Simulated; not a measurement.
# Sb4Ag2Ce2, a composed functional: a self-consistent calculation at fixed positions

Program: an electronic-structure code (development build), plane waves with its own PAW datasets. The cell matches entry 1509191 of the Crystallography Open Database, at 1.022 times its volume per atom.

## Input

Lengths are in Å, energies in eV and positions fractional. Keys for the starting density, mixing and convergence are left out.

```yaml
crystal:
  lattice:
    - [4.396409, 0.0, 0.0]
    - [0.0, 4.396409, 0.0]
    - [0.0, 0.0, 10.801379]
  atoms:
    - { symbol: Sb, position: [0.75, 0.25, 0.0] }
    - { symbol: Sb, position: [0.25, 0.75, 0.0] }
    - { symbol: Ag, position: [0.75, 0.25, 0.5] }
    - { symbol: Ag, position: [0.25, 0.75, 0.5] }
    - { symbol: Sb, position: [0.25, 0.25, 0.67363] }
    - { symbol: Sb, position: [0.75, 0.75, 0.32637] }
    - { symbol: Ce, position: [0.25, 0.25, 0.23788] }
    - { symbol: Ce, position: [0.75, 0.75, 0.76212] }
kpoints:
  mp_grid: { grid: [4, 4, 2], shift: [0.5, 0.5, 0.0] }
magnetization:
  spin_polarized: false
scf:
  occupations: { method: fermi_dirac }
  lower_state_search: "off"
hamiltonian:
  pseudopotentials: { kind: paw }
  xc: { exchange: { b88: 0.11, rpbe: 0.89 }, correlation: lyp }
basis:
  ecutwfc: 420
```

## Result

- Free energy: -54322.3655 eV per cell, -6790.2957 eV per atom (its zero depends on the PAW datasets)
- Energy extrapolated to zero smearing: -54322.1310 eV per cell
- Valence electrons: 122
- k-points at the start of the run: 6
- Spin: not polarised

Electrons near each atom are the smooth valence density's integral over a sphere (radii in Å: Sb 1.40, Ag 1.40, Ce 1.40). The spheres may overlap, only waves up to 11 Å⁻¹ are summed, and the values aren't ionic charges.

| Atom | Electrons |
|---|---|
| Sb 1 | 13.15 |
| Sb 2 | 13.15 |
| Ag 3 | 18.09 |
| Ag 4 | 18.09 |
| Sb 5 | 13.26 |
| Sb 6 | 13.26 |
| Ce 7 | 9.32 |
| Ce 8 | 9.32 |

Long-wave Fourier components of the smooth valence density, as its integral over the cell times exp(-iG·r), in electrons:

| h k l | d, Å | Re | Im |
|---|---|---|---|
| 0 0 1 | 10.801 | -19.6 | 0.00 |
| 0 0 2 | 5.401 | 26.7 | 0.00 |
| 0 1 1 | 4.072 | 5.95 | 0.00 |
| 0 1 -1 | 4.072 | -5.95 | 0.00 |
| 1 0 1 | 4.072 | 5.95 | 0.00 |
| 1 0 -1 | 4.072 | -5.95 | 0.00 |
| 0 0 3 | 3.600 | 9.48 | 0.00 |
| 0 1 2 | 3.409 | -17.9 | 0.00 |
| 0 1 -2 | 3.409 | 17.9 | 0.00 |
| 1 0 2 | 3.409 | -17.9 | 0.00 |
| 1 0 -2 | 3.409 | 17.9 | 0.00 |
| 1 1 0 | 3.109 | 16.4 | 0.00 |
| 1 -1 0 | 3.109 | -16.4 | 0.00 |
| 0 1 3 | 2.785 | 5.51 | 0.00 |

This state isn't known to be the ground state.
